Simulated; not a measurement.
# Br2O2Sc2, PBE: a self-consistent calculation at fixed positions

Program: an electronic-structure code (development build), plane waves with its own PAW datasets. The cell is strained, with displaced atoms. It was generated, and needn't be a real material.

## Input

Lengths are in Å, energies in eV and positions fractional. Keys for the starting density, mixing and convergence are left out.

```yaml
crystal:
  lattice:
    - [3.615399, -0.053852, -0.038137]
    - [-0.059976, 3.983485, -0.098143]
    - [-0.09345, -0.215927, 9.093017]
  atoms:
    - { symbol: Br, position: [0.274767, 0.26541, 0.173608] }
    - { symbol: Br, position: [0.773917, 0.740649, 0.833063] }
    - { symbol: O, position: [0.751578, 0.721702, 0.471028] }
    - { symbol: O, position: [0.24716, 0.258345, 0.533116] }
    - { symbol: Sc, position: [0.762042, 0.271476, 0.388409] }
    - { symbol: Sc, position: [0.267462, 0.77174, 0.625621] }
kpoints:
  mp_grid: { grid: [5, 5, 2], shift: [0.5, 0.0, 0.5] }
magnetization:
  spin_polarized: false
scf:
  occupations: { method: fermi_dirac }
  lower_state_search: "off"
hamiltonian:
  pseudopotentials: { kind: paw }
  xc: pbe
basis:
  ecutwfc: 420
```

## Result

- Free energy: -10984.0340 eV per cell, -1830.6723 eV per atom (its zero depends on the PAW datasets)
- Energy extrapolated to zero smearing: -10984.0340 eV per cell
- Valence electrons: 48
- k-points at the start of the run: 25
- Spin: not polarised

Electrons near each atom are the smooth valence density's integral over a sphere (radii in Å: Br 1.40, O 0.95, Sc 1.40). The spheres may overlap, only waves up to 11 Å⁻¹ are summed, and the values aren't ionic charges.

| Atom | Electrons |
|---|---|
| Br 1 | 6.13 |
| Br 2 | 6.13 |
| O 3 | 5.71 |
| O 4 | 5.68 |
| Sc 5 | 9.84 |
| Sc 6 | 9.60 |

Long-wave Fourier components of the smooth valence density, as the integral over the cell of the density times exp(-iG·r), in electrons:

| h k l | d, Å | Re | Im |
|---|---|---|---|
| 0 0 1 | 9.083 | -20.2 | 0.63 |
| 0 0 2 | 4.542 | 6.14 | -0.18 |
| 0 1 0 | 3.979 | -1.89 | -0.09 |
| 0 1 -1 | 3.712 | 15.7 | -0.94 |
| 1 0 0 | 3.614 | -0.13 | 0.03 |
| 0 1 1 | 3.581 | -13.3 | 2.16 |
| 1 0 -1 | 3.383 | -4.95 | -0.45 |
| 1 0 1 | 3.333 | 4.97 | -0.23 |
| 0 1 -2 | 3.068 | -5.03 | 0.92 |
| 0 0 3 | 3.028 | -5.78 | -0.38 |
| 0 1 2 | 2.923 | 3.39 | -2.63 |
| 1 0 -2 | 2.858 | 19.8 | -0.43 |
| 1 0 2 | 2.798 | -18.8 | 2.98 |
| 1 -1 0 | 2.717 | 1.49 | -1.62 |

This state isn't known to be the ground state.
